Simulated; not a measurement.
# Hf6O8, r2SCAN: a self-consistent calculation at fixed positions

Program: an electronic-structure code (development build), plane waves with its own PAW datasets. The cell is a known structure type with other elements put in, at an estimated volume. It was generated, and needn't be a real material.

## Input

Lengths are in Å, energies in eV and positions fractional. Keys for the starting density, mixing and convergence are left out.

```yaml
crystal:
  lattice:
    - [-3.350291, 3.350291, 3.350291]
    - [3.350291, -3.350291, 3.350291]
    - [3.350291, 3.350291, -3.350291]
  atoms:
    - { symbol: Hf, position: [0.25, 0.625, 0.375] }
    - { symbol: Hf, position: [0.375, 0.25, 0.625] }
    - { symbol: Hf, position: [0.75, 0.875, 0.125] }
    - { symbol: Hf, position: [0.125, 0.75, 0.875] }
    - { symbol: Hf, position: [0.625, 0.375, 0.25] }
    - { symbol: Hf, position: [0.875, 0.125, 0.75] }
    - { symbol: O, position: [0.126, 0.126, 0.126] }
    - { symbol: O, position: [0.874, 0.5, 0.0] }
    - { symbol: O, position: [0.5, 0.0, 0.374] }
    - { symbol: O, position: [0.0, 0.874, 0.5] }
    - { symbol: O, position: [0.374, 0.5, 0.0] }
    - { symbol: O, position: [0.626, 0.626, 0.626] }
    - { symbol: O, position: [0.0, 0.374, 0.5] }
    - { symbol: O, position: [0.5, 0.0, 0.874] }
kpoints:
  mp_grid: { grid: [4, 4, 4], shift: [0.5, 0.5, 0.5] }
magnetization:
  spin_polarized: false
scf:
  occupations: { method: fermi_dirac, width: 0.0293 }
  lower_state_search: "off"
hamiltonian:
  pseudopotentials: { kind: paw }
  xc: r2scan
basis:
  ecutwfc: 500
```

## Result

- Free energy: -98960.1385 eV per cell, -7068.5813 eV per atom (its zero depends on the PAW datasets)
- Energy extrapolated to zero smearing: -98960.1304 eV per cell
- Valence electrons: 204
- k-points at the start of the run: 6
- Spin: not polarised

Electrons near each atom are the smooth valence density's integral over a sphere (radii in Å: Hf 1.40, O 0.95). The spheres may overlap, only waves up to 11 Å⁻¹ are summed, and the values aren't ionic charges.

| Atom | Electrons |
|---|---|
| Hf 1 | 24.32 |
| Hf 2 | 24.32 |
| Hf 3 | 24.32 |
| Hf 4 | 24.32 |
| Hf 5 | 24.32 |
| Hf 6 | 24.32 |
| O 7 | 5.82 |
| O 8 | 5.82 |
| O 9 | 5.82 |
| O 10 | 5.82 |
| O 11 | 5.82 |
| O 12 | 5.82 |
| O 13 | 5.82 |
| O 14 | 5.82 |

Long-wave Fourier components of the smooth valence density, as its integral over the cell times exp(-iG·r), in electrons:

| h k l | d, Å | Re | Im |
|---|---|---|---|
| 2 -1 -1 | 2.736 | -24.3 | 37.8 |
| 0 1 1 | 2.736 | 24.3 | 37.8 |
| 0 1 -2 | 2.736 | 24.3 | 37.8 |
| 0 2 -1 | 2.736 | -24.3 | 37.8 |
| 1 0 1 | 2.736 | 24.3 | 37.8 |
| 1 0 -2 | 2.736 | -24.3 | -37.8 |
| 1 1 -2 | 2.736 | -24.3 | -37.8 |
| 1 -2 0 | 2.736 | 24.3 | 37.8 |
| 1 -2 1 | 2.736 | -24.3 | -37.8 |
| 2 0 -1 | 2.736 | 24.3 | -37.8 |
| 2 -1 0 | 2.736 | -24.3 | 37.8 |
| 1 1 0 | 2.736 | 24.3 | 37.8 |
| 2 0 -2 | 2.369 | -14.2 | 0.00 |
| 2 -2 0 | 2.369 | -14.2 | 0.00 |

This state isn't known to be the ground state.
